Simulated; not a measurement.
# Au2Ba2Sb2, a composed functional: a self-consistent calculation at fixed positions

Program: an electronic-structure code (development build), plane waves with its own PAW datasets. The cell is disordered. It was generated, and needn't be a real material.

## Input

Lengths are in Å, energies in eV and positions fractional. Keys for the starting density, mixing and convergence are left out.

```yaml
crystal:
  lattice:
    - [6.17909, -0.05328, -0.114022]
    - [-0.543027, 5.153592, 0.945132]
    - [0.337208, -0.248368, 6.061257]
  atoms:
    - { symbol: Au, position: [0.811047, 0.386347, 0.852462] }
    - { symbol: Au, position: [0.063414, 0.343234, 0.355708] }
    - { symbol: Ba, position: [0.668418, 0.901854, 0.571356] }
    - { symbol: Ba, position: [0.297476, 0.296193, 0.839394] }
    - { symbol: Sb, position: [0.597871, 0.4447, 0.255074] }
    - { symbol: Sb, position: [0.212689, 0.869918, 0.296902] }
kpoints:
  mp_grid: { grid: [3, 4, 3], shift: [0.0, 0.0, 0.0] }
magnetization:
  spin_polarized: false
scf:
  occupations: { method: fermi_dirac, width: 0.0867 }
  lower_state_search: "off"
hamiltonian:
  pseudopotentials: { kind: paw }
  xc: { exchange: r2scan, correlation: pbesol }
basis:
  ecutwfc: 500
```

## Result

- Free energy: -51323.4290 eV per cell, -8553.9048 eV per atom (its zero depends on the PAW datasets)
- Energy extrapolated to zero smearing: -51323.3897 eV per cell
- Valence electrons: 88
- k-points at the start of the run: 19
- Spin: not polarised

Electrons near each atom are the smooth valence density's integral over a sphere (radii in Å: Au 1.40, Ba 1.40, Sb 1.40). The spheres may overlap, only waves up to 11 Å⁻¹ are summed, and the values aren't ionic charges.

| Atom | Electrons |
|---|---|
| Au 1 | 17.88 |
| Au 2 | 17.84 |
| Ba 3 | 7.43 |
| Ba 4 | 7.41 |
| Sb 5 | 13.11 |
| Sb 6 | 13.10 |

Long-wave Fourier components of the smooth valence density, as the integral over the cell of the density times exp(-iG·r), in electrons:

| h k l | d, Å | Re | Im |
|---|---|---|---|
| 1 0 0 | 6.131 | 8.48 | 3.40 |
| 0 0 1 | 6.013 | -7.17 | -15.9 |
| 0 1 0 | 5.182 | -20.6 | -21.6 |
| 1 0 1 | 4.413 | -21.5 | 5.50 |
| 0 1 1 | 4.226 | -3.13 | -4.98 |
| 1 -1 0 | 4.217 | -9.62 | -5.47 |
| 1 0 -1 | 4.182 | 13.2 | 9.59 |
| 1 1 0 | 3.741 | 3.94 | -24.1 |
| 0 1 -1 | 3.681 | -12.0 | -6.19 |
| 1 -1 -1 | 3.583 | 0.89 | -9.08 |
| 1 1 1 | 3.384 | 2.15 | -11.9 |
| 1 -1 1 | 3.336 | -4.85 | -16.5 |
| 2 0 0 | 3.065 | -10.0 | -14.0 |
| 0 0 2 | 3.006 | -21.4 | 28.3 |

This state isn't known to be the ground state.
